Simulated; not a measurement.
# Cd2Cr2F12, a composed functional: a self-consistent calculation at fixed positions

Program: an electronic-structure code (development build), plane waves with its own PAW datasets. The cell is a slab in vacuum. It was generated, and needn't be a real material.

## Input

Lengths are in Å, energies in eV and positions fractional. Keys for the starting density, mixing and convergence are left out.

```yaml
crystal:
  lattice:
    - [4.879251, 0.0, 0.0]
    - [-2.443426, 4.878709, 0.0]
    - [0.0, 0.0, 19.278753]
  atoms:
    - { symbol: Cd, position: [0.513707, 0.485796, 0.015476] }
    - { symbol: Cd, position: [0.843503, 0.14227, 0.227898] }
    - { symbol: Cr, position: [0.197303, 0.8278, 0.120724] }
    - { symbol: Cr, position: [0.536859, 0.532418, 0.340829] }
    - { symbol: F, position: [0.892587, 0.514603, 0.169147] }
    - { symbol: F, position: [0.243158, 0.224913, 0.38701] }
    - { symbol: F, position: [0.399791, 0.631335, 0.107532] }
    - { symbol: F, position: [0.749562, 0.324477, 0.323505] }
    - { symbol: F, position: [0.993571, 0.693621, 0.037016] }
    - { symbol: F, position: [0.312455, 0.38982, 0.256757] }
    - { symbol: F, position: [0.496531, 0.103221, 0.072083] }
    - { symbol: F, position: [0.831853, 0.799685, 0.287607] }
    - { symbol: F, position: [0.994675, 0.021684, 0.141649] }
    - { symbol: F, position: [0.336573, 0.71762, 0.350603] }
    - { symbol: F, position: [0.407436, 0.953072, 0.196715] }
    - { symbol: F, position: [0.783098, 0.66535, 0.424321] }
kpoints:
  mp_grid: { grid: [4, 4, 1], shift: [0.0, 0.0, 0.0] }
magnetization:
  spin_polarized: false
scf:
  occupations: { method: fermi_dirac }
  lower_state_search: "off"
hamiltonian:
  pseudopotentials: { kind: paw }
  xc: { exchange: rpw86, correlation: vwn5 }
basis:
  ecutwfc: 420
```

## Result

- Free energy: -33463.0474 eV per cell, -2091.4405 eV per atom (its zero depends on the PAW datasets)
- Energy extrapolated to zero smearing: -33462.7335 eV per cell
- Valence electrons: 152
- k-points at the start of the run: 10
- Spin: not polarised

Electrons near each atom are the smooth valence density's integral over a sphere (radii in Å: Cd 1.40, Cr 1.40, F 0.96). The spheres may overlap, only waves up to 11 Å⁻¹ are summed, and the values aren't ionic charges.

| Atom | Electrons |
|---|---|
| Cd 1 | 18.58 |
| Cd 2 | 18.88 |
| Cr 3 | 15.46 |
| Cr 4 | 14.87 |
| F 5 | 6.70 |
| F 6 | 6.59 |
| F 7 | 6.77 |
| F 8 | 6.70 |
| F 9 | 6.74 |
| F 10 | 6.72 |
| F 11 | 6.72 |
| F 12 | 6.72 |
| F 13 | 6.79 |
| F 14 | 6.67 |
| F 15 | 6.82 |
| F 16 | 6.56 |

Long-wave Fourier components of the smooth valence density, as its integral over the cell times exp(-iG·r), in electrons:

| h k l | d, Å | Re | Im |
|---|---|---|---|
| 0 0 1 | 19.279 | 32.6 | -103 |
| 0 0 2 | 9.639 | -17.0 | -14.0 |
| 0 0 3 | 6.426 | 19.9 | -17.4 |
| 0 1 0 | 4.879 | -16.7 | 8.02 |
| 0 0 4 | 4.820 | -4.85 | -14.9 |
| 0 1 1 | 4.730 | 0.80 | 6.96 |
| 0 1 -1 | 4.730 | 0.39 | 6.35 |
| 1 -1 0 | 4.365 | 16.3 | -6.44 |
| 1 0 0 | 4.363 | -14.2 | 4.44 |
| 0 1 2 | 4.353 | -12.7 | -7.27 |
| 0 1 -2 | 4.353 | -26.5 | 37.3 |
| 1 -1 1 | 4.258 | -2.11 | -12.2 |
| 1 -1 -1 | 4.258 | -12.9 | -6.79 |
| 1 0 1 | 4.255 | 0.55 | -8.17 |

This state isn't known to be the ground state.
